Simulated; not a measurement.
# YB6, r2SCAN: a self-consistent calculation at fixed positions

Program: an electronic-structure code (development build), plane waves with its own PAW datasets. The cell is a known structure type with other elements put in, at an estimated volume, with no exact symmetry. It was generated, and needn't be a real material.

## Input

Lengths are in Å, energies in eV and positions fractional. Keys for the starting density, mixing and convergence are left out.

```yaml
crystal:
  lattice:
    - [4.00373351, 0.04615153, 0.02517849]
    - [0.04615153, 4.04574272, 0.01929203]
    - [0.02517849, 0.01929203, 4.00887714]
  atoms:
    - { symbol: "Y", position: [0.006284, 0.001405, 0.99901] }
    - { symbol: B, position: [0.204887, 0.496156, 0.501995] }
    - { symbol: B, position: [0.49158, 0.213278, 0.497388] }
    - { symbol: B, position: [0.789958, 0.499095, 0.511788] }
    - { symbol: B, position: [0.50586, 0.797031, 0.496565] }
    - { symbol: B, position: [0.501493, 0.502747, 0.203244] }
    - { symbol: B, position: [0.497006, 0.492299, 0.788645] }
kpoints:
  mp_grid: { grid: [5, 5, 5], shift: [0.0, 0.0, 0.0] }
magnetization:
  spin_polarized: false
scf:
  occupations: { method: fermi_dirac, width: 0.1054 }
  lower_state_search: "off"
hamiltonian:
  pseudopotentials: { kind: paw }
  xc: r2scan
basis:
  ecutwfc: 500
```

## Result

- Free energy: -4801.7190 eV per cell, -685.9599 eV per atom (its zero depends on the PAW datasets)
- Energy extrapolated to zero smearing: -4801.6980 eV per cell
- Valence electrons: 29
- k-points at the start of the run: 63
- Spin: not polarised

Electrons near each atom are the smooth valence density's integral over a sphere (radii in Å: Y 1.40, B 1.15). The spheres may overlap, only waves up to 11 Å⁻¹ are summed, and the values aren't ionic charges.

| Atom | Electrons |
|---|---|
| Y 1 | 8.75 |
| B 2 | 3.95 |
| B 3 | 4.00 |
| B 4 | 3.97 |
| B 5 | 3.83 |
| B 6 | 3.88 |
| B 7 | 4.02 |

Long-wave Fourier components of the smooth valence density, as its integral over the cell times exp(-iG·r), in electrons:

| h k l | d, Å | Re | Im |
|---|---|---|---|
| 0 1 0 | 4.045 | -0.16 | -0.23 |
| 0 0 1 | 4.008 | -0.12 | 0.18 |
| 1 0 0 | 4.003 | -0.13 | -0.31 |
| 1 1 0 | 2.878 | 6.09 | -0.18 |
| 0 1 1 | 2.861 | 6.27 | -0.11 |
| 1 0 1 | 2.850 | 6.07 | -0.10 |
| 0 1 -1 | 2.834 | 6.00 | 0.16 |
| 1 0 -1 | 2.815 | 6.04 | -0.27 |
| 1 -1 0 | 2.813 | 6.16 | -0.22 |
| 1 1 1 | 2.355 | 5.37 | -0.15 |
| 1 1 -1 | 2.321 | 5.25 | -0.22 |
| 1 -1 1 | 2.305 | 5.04 | -0.05 |
| 1 -1 -1 | 2.300 | 4.81 | -0.12 |
| 0 2 0 | 2.022 | 4.26 | 0.11 |

This state isn't known to be the ground state.
